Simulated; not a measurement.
# Sc8, r2SCAN: a self-consistent calculation at fixed positions

Program: an electronic-structure code (development build), plane waves with its own PAW datasets. The cell is strained, with displaced atoms. It was generated, and needn't be a real material.

## Input

Lengths are in Å, energies in eV and positions fractional. Keys for the starting density, mixing and convergence are left out.

```yaml
crystal:
  lattice:
    - [4.996466, 3.009376, -0.050711]
    - [-3.293813, 5.954383, -0.019858]
    - [3.289052, -0.021098, 5.422519]
  atoms:
    - { symbol: Sc, position: [0.07186, 0.298625, 0.242153] }
    - { symbol: Sc, position: [0.119345, 0.781244, 0.28722] }
    - { symbol: Sc, position: [0.548837, 0.025706, 0.263991] }
    - { symbol: Sc, position: [0.587008, 0.555644, 0.222444] }
    - { symbol: Sc, position: [0.383685, 0.522745, 0.803257] }
    - { symbol: Sc, position: [0.541621, 0.88814, 0.725315] }
    - { symbol: Sc, position: [0.89521, 0.182394, 0.796442] }
    - { symbol: Sc, position: [0.941477, 0.720189, 0.7615] }
kpoints:
  mp_grid: { grid: [4, 3, 4], shift: [0.0, 0.5, 0.0] }
magnetization:
  spin_polarized: false
scf:
  occupations: { method: cold, width: 0.0301 }
  lower_state_search: "off"
hamiltonian:
  pseudopotentials: { kind: paw }
  xc: r2scan
basis:
  ecutwfc: 500
```

## Result

- Free energy: -17121.7775 eV per cell, -2140.2222 eV per atom (its zero depends on the PAW datasets)
- Energy extrapolated to zero smearing: -17121.7778 eV per cell
- Valence electrons: 88
- k-points at the start of the run: 26
- Spin: not polarised

Electrons near each atom are the smooth valence density's integral over a sphere (radii in Å: Sc 1.40). The spheres may overlap, only waves up to 11 Å⁻¹ are summed, and the values aren't ionic charges.

| Atom | Electrons |
|---|---|
| Sc 1 | 9.27 |
| Sc 2 | 9.54 |
| Sc 3 | 9.37 |
| Sc 4 | 9.44 |
| Sc 5 | 9.45 |
| Sc 6 | 9.53 |
| Sc 7 | 9.38 |
| Sc 8 | 9.54 |

Long-wave Fourier components of the smooth valence density, as its integral over the cell times exp(-iG·r), in electrons:

| h k l | d, Å | Re | Im |
|---|---|---|---|
| 0 1 0 | 6.481 | -0.56 | 10.3 |
| 0 0 1 | 5.442 | 3.97 | -0.57 |
| 1 0 0 | 5.175 | -1.43 | 2.40 |
| 1 0 1 | 5.102 | -7.54 | 3.12 |
| 0 1 -1 | 4.975 | 0.50 | -4.68 |
| 1 1 0 | 4.429 | 1.19 | 0.40 |
| 1 -1 1 | 4.255 | -6.06 | 7.46 |
| 1 1 1 | 3.801 | -2.90 | 1.56 |
| 1 -1 0 | 3.744 | -2.69 | 12.4 |
| 0 1 1 | 3.658 | -9.85 | -2.59 |
| 0 2 -1 | 3.250 | -0.66 | -1.05 |
| 0 2 0 | 3.240 | -3.24 | -2.65 |
| 1 1 -1 | 3.158 | 10.2 | -3.45 |
| 1 0 -1 | 3.104 | 5.54 | -0.44 |

This state isn't known to be the ground state.
